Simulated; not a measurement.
# SeRb2Cl6, LDA: a self-consistent calculation at fixed positions

Program: an electronic-structure code (development build), plane waves with its own PAW datasets. The cell is a slab in vacuum. It was generated, and needn't be a real material.

## Input

Lengths are in Å, energies in eV and positions fractional. Keys for the starting density, mixing and convergence are left out.

```yaml
crystal:
  lattice:
    - [10.026046, 0.0, 0.0]
    - [-0.189939, 6.980223, 0.0]
    - [0.0, 0.0, 16.21891915]
  atoms:
    - { symbol: Se, position: [0.119119, 0.87142, 0.44700402] }
    - { symbol: Rb, position: [0.368341, 0.371418, 0.44477587] }
    - { symbol: Rb, position: [0.870801, 0.379889, 0.44529862] }
    - { symbol: Cl, position: [0.633007, 0.605568, 0.55198885] }
    - { symbol: Cl, position: [0.131538, 0.113776, 0.54753927] }
    - { symbol: Cl, position: [0.124749, 0.620673, 0.54253241] }
    - { symbol: Cl, position: [0.636785, 0.133946, 0.55593008] }
    - { symbol: Cl, position: [0.358189, 0.876695, 0.44794209] }
    - { symbol: Cl, position: [0.882732, 0.874508, 0.44406992] }
kpoints:
  mp_grid: { grid: [2, 3, 1], shift: [0.0, 0.5, 0.0] }
magnetization:
  spin_polarized: false
scf:
  occupations: { method: fermi_dirac }
hamiltonian:
  pseudopotentials: { kind: paw }
  xc: lda
basis:
  ecutwfc: 420
efield:
  axis: 3
  dipole_correction: true
```

## Result

- Free energy: -17994.0642 eV per cell, -1999.3405 eV per atom (its zero depends on the PAW datasets)
- Energy extrapolated to zero smearing: -17993.9320 eV per cell
- Valence electrons: 76
- k-points at the start of the run: 4
- Spin: not polarised

Electrons near each atom are the smooth valence density's integral over a sphere (radii in Å: Se 1.40, Rb 1.40, Cl 1.28). The spheres may overlap, only waves up to 11 Å⁻¹ are summed, and the values aren't ionic charges.

| Atom | Electrons |
|---|---|
| Se 1 | 14.85 |
| Rb 2 | 7.42 |
| Rb 3 | 7.42 |
| Cl 4 | 5.98 |
| Cl 5 | 6.09 |
| Cl 6 | 6.10 |
| Cl 7 | 5.98 |
| Cl 8 | 6.12 |
| Cl 9 | 6.11 |

Long-wave Fourier components of the smooth valence density, as the integral over the cell of the density times exp(-iG·r), in electrons:

| h k l | d, Å | Re | Im |
|---|---|---|---|
| 0 0 1 | 16.219 | -70.2 | -6.82 |
| 1 0 0 | 10.022 | 12.1 | -10.4 |
| 1 0 1 | 8.526 | -15.6 | 5.53 |
| 1 0 -1 | 8.526 | -7.14 | 14.3 |
| 0 0 2 | 8.110 | 54.6 | 12.1 |
| 0 1 0 | 6.980 | 7.94 | 8.39 |
| 0 1 1 | 6.412 | -3.95 | -10.6 |
| 0 1 -1 | 6.412 | -10.7 | -5.15 |
| 1 0 2 | 6.304 | 16.9 | -0.70 |
| 1 0 -2 | 6.304 | 1.89 | -16.2 |
| 1 -1 0 | 5.802 | 0.09 | -16.7 |
| 1 1 0 | 5.656 | 15.4 | 0.75 |
| 1 -1 1 | 5.463 | -4.48 | 15.3 |
| 1 -1 -1 | 5.463 | 4.42 | 15.7 |

This state isn't known to be the ground state.
